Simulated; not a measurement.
# Pd3Cd3Pr3, r2SCAN: a self-consistent calculation at fixed positions

Program: an electronic-structure code (development build), plane waves with its own PAW datasets. The cell matches entry 1527551 of the Crystallography Open Database, at 0.971 times its volume per atom.

## Input

Lengths are in Å, energies in eV and positions fractional. Keys for the starting density, mixing and convergence are left out.

```yaml
crystal:
  lattice:
    - [7.58711319, 0.0, 0.0]
    - [-3.7935566, 6.57063609, 0.0]
    - [0.0, 0.0, 3.98962139]
  atoms:
    - { symbol: Pd, position: [0.3333, 0.6667, 0.0], spin: 1.0 }
    - { symbol: Pd, position: [0.6667, 0.3333, 0.0], spin: 1.0 }
    - { symbol: Cd, position: [0.25, 0.0, 0.0] }
    - { symbol: Cd, position: [0.75, 0.75, 0.0] }
    - { symbol: Cd, position: [0.0, 0.25, 0.0] }
    - { symbol: Pd, position: [0.0, 0.0, 0.5], spin: 1.0 }
    - { symbol: Pr, position: [0.59, 0.0, 0.5], spin: 2.0 }
    - { symbol: Pr, position: [0.41, 0.41, 0.5], spin: 2.0 }
    - { symbol: Pr, position: [0.0, 0.59, 0.5], spin: 2.0 }
kpoints:
  mp_grid: { grid: [3, 3, 5], shift: [0.0, 0.0, 0.0] }
magnetization:
  spin_polarized: true
scf:
  occupations: { method: fermi_dirac }
hamiltonian:
  pseudopotentials: { kind: paw }
  xc: r2scan
basis:
  ecutwfc: 500
```

## Result

- Free energy: -66614.1437 eV per cell, -7401.5715 eV per atom (its zero depends on the PAW datasets)
- Energy extrapolated to zero smearing: -66613.9301 eV per cell
- Valence electrons: 153
- k-points at the start of the run: 23 (the crystal's symmetry wasn't imposed)
- Spin: collinear
- Total spin moment of the cell: about 7.8 μB

Electrons near each atom are the smooth valence density's integral over a sphere (radii in Å: Pd 1.40, Cd 1.40, Pr 1.40). The spheres may overlap, only waves up to 11 Å⁻¹ are summed, and the values aren't ionic charges. The spin moments are the program's own, from other spheres that don't overlap.

| Atom | Electrons | Spin moment, μB |
|---|---|---|
| Pd 1 | 17.42 | -0.02 |
| Pd 2 | 17.42 | -0.01 |
| Cd 3 | 18.90 | 0.02 |
| Cd 4 | 18.90 | 0.02 |
| Cd 5 | 18.90 | 0.02 |
| Pd 6 | 17.43 | 0.00 |
| Pr 7 | 10.49 | 2.32 |
| Pr 8 | 10.47 | 2.26 |
| Pr 9 | 10.49 | 2.32 |

Long-wave Fourier components of the smooth valence density, as its integral over the cell times exp(-iG·r), in electrons:

| h k l | d, Å | Re | Im |
|---|---|---|---|
| 0 1 0 | 6.571 | 10.9 | 0.01 |
| 1 -1 0 | 6.571 | 10.9 | 0.00 |
| 1 0 0 | 6.571 | 10.9 | 0.00 |
| 0 0 1 | 3.990 | 38.0 | -0.01 |
| 1 -2 0 | 3.794 | 16.1 | -16.2 |
| 1 1 0 | 3.794 | 16.1 | -16.2 |
| 2 -1 0 | 3.794 | 16.1 | 16.2 |
| 0 1 1 | 3.410 | -6.59 | -0.01 |
| 0 1 -1 | 3.410 | -6.60 | -0.01 |
| 1 -1 1 | 3.410 | -6.58 | 0.00 |
| 1 -1 -1 | 3.410 | -6.58 | -0.01 |
| 1 0 1 | 3.410 | -6.59 | 0.00 |
| 1 0 -1 | 3.410 | -6.60 | 0.00 |
| 0 2 0 | 3.285 | -2.51 | -0.02 |

This state isn't known to be the ground state. An open f shell has many self-consistent states, and a run often ends in a higher one.
